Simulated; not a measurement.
# CdCrF6, a composed functional: a self-consistent calculation at fixed positions

Program: an electronic-structure code (development build), plane waves with its own PAW datasets. The cell is disordered. It was generated, and needn't be a real material.

## Input

Lengths are in Å, energies in eV and positions fractional. Keys for the starting density, mixing and convergence are left out.

```yaml
crystal:
  lattice:
    - [4.769144, -0.104703, -1.024101]
    - [0.033555, 4.250244, -0.974711]
    - [-0.533713, 0.241267, 5.619312]
  atoms:
    - { symbol: Cd, position: [0.872535, 0.655603, 0.510427] }
    - { symbol: Cr, position: [0.552876, 0.897444, 0.982016] }
    - { symbol: F, position: [0.135223, 0.305424, 0.920441] }
    - { symbol: F, position: [0.418865, 0.219666, 0.367202] }
    - { symbol: F, position: [0.302858, 0.609862, 0.233045] }
    - { symbol: F, position: [0.735788, 0.208647, 0.710613] }
    - { symbol: F, position: [0.095894, 0.979044, 0.111724] }
    - { symbol: F, position: [0.35426, 0.372892, 0.693921] }
kpoints:
  mp_grid: { grid: [4, 4, 4], shift: [0.5, 0.0, 0.0] }
magnetization:
  spin_polarized: false
scf:
  occupations: { method: fermi_dirac, width: 0.0132 }
  lower_state_search: "off"
hamiltonian:
  pseudopotentials: { kind: paw }
  xc: { exchange: rpw86, correlation: none }
basis:
  ecutwfc: 420
```

## Result

- Free energy: -16428.1528 eV per cell, -2053.5191 eV per atom (its zero depends on the PAW datasets)
- Energy extrapolated to zero smearing: -16428.1499 eV per cell
- Valence electrons: 76
- k-points at the start of the run: 32
- Spin: not polarised

Electrons near each atom are the smooth valence density's integral over a sphere (radii in Å: Cd 1.40, Cr 1.40, F 0.96). The spheres may overlap, only waves up to 11 Å⁻¹ are summed, and the values aren't ionic charges.

| Atom | Electrons |
|---|---|
| Cd 1 | 18.29 |
| Cr 2 | 12.35 |
| F 3 | 6.50 |
| F 4 | 6.52 |
| F 5 | 6.51 |
| F 6 | 6.55 |
| F 7 | 6.52 |
| F 8 | 6.53 |

Long-wave Fourier components of the smooth valence density, as its integral over the cell times exp(-iG·r), in electrons:

| h k l | d, Å | Re | Im |
|---|---|---|---|
| 0 0 1 | 5.298 | -2.28 | 2.43 |
| 1 0 0 | 4.650 | -1.83 | -0.62 |
| 0 1 0 | 4.287 | -2.42 | 2.28 |
| 1 0 -1 | 4.173 | 1.70 | -13.1 |
| 0 1 -1 | 3.671 | 8.29 | -0.28 |
| 1 1 -1 | 3.190 | 7.21 | -8.63 |
| 1 -1 0 | 3.188 | 4.18 | -2.90 |
| 1 1 0 | 3.117 | -17.1 | 9.50 |
| 0 1 1 | 3.074 | 27.3 | -5.86 |
| 1 0 1 | 3.067 | -16.6 | -11.0 |
| 1 -1 -1 | 2.824 | 0.48 | 25.8 |
| 1 0 -2 | 2.674 | 5.77 | 18.6 |
| 0 0 2 | 2.649 | 10.3 | -2.02 |
| 1 -1 1 | 2.648 | -8.55 | 22.3 |

This state isn't known to be the ground state.
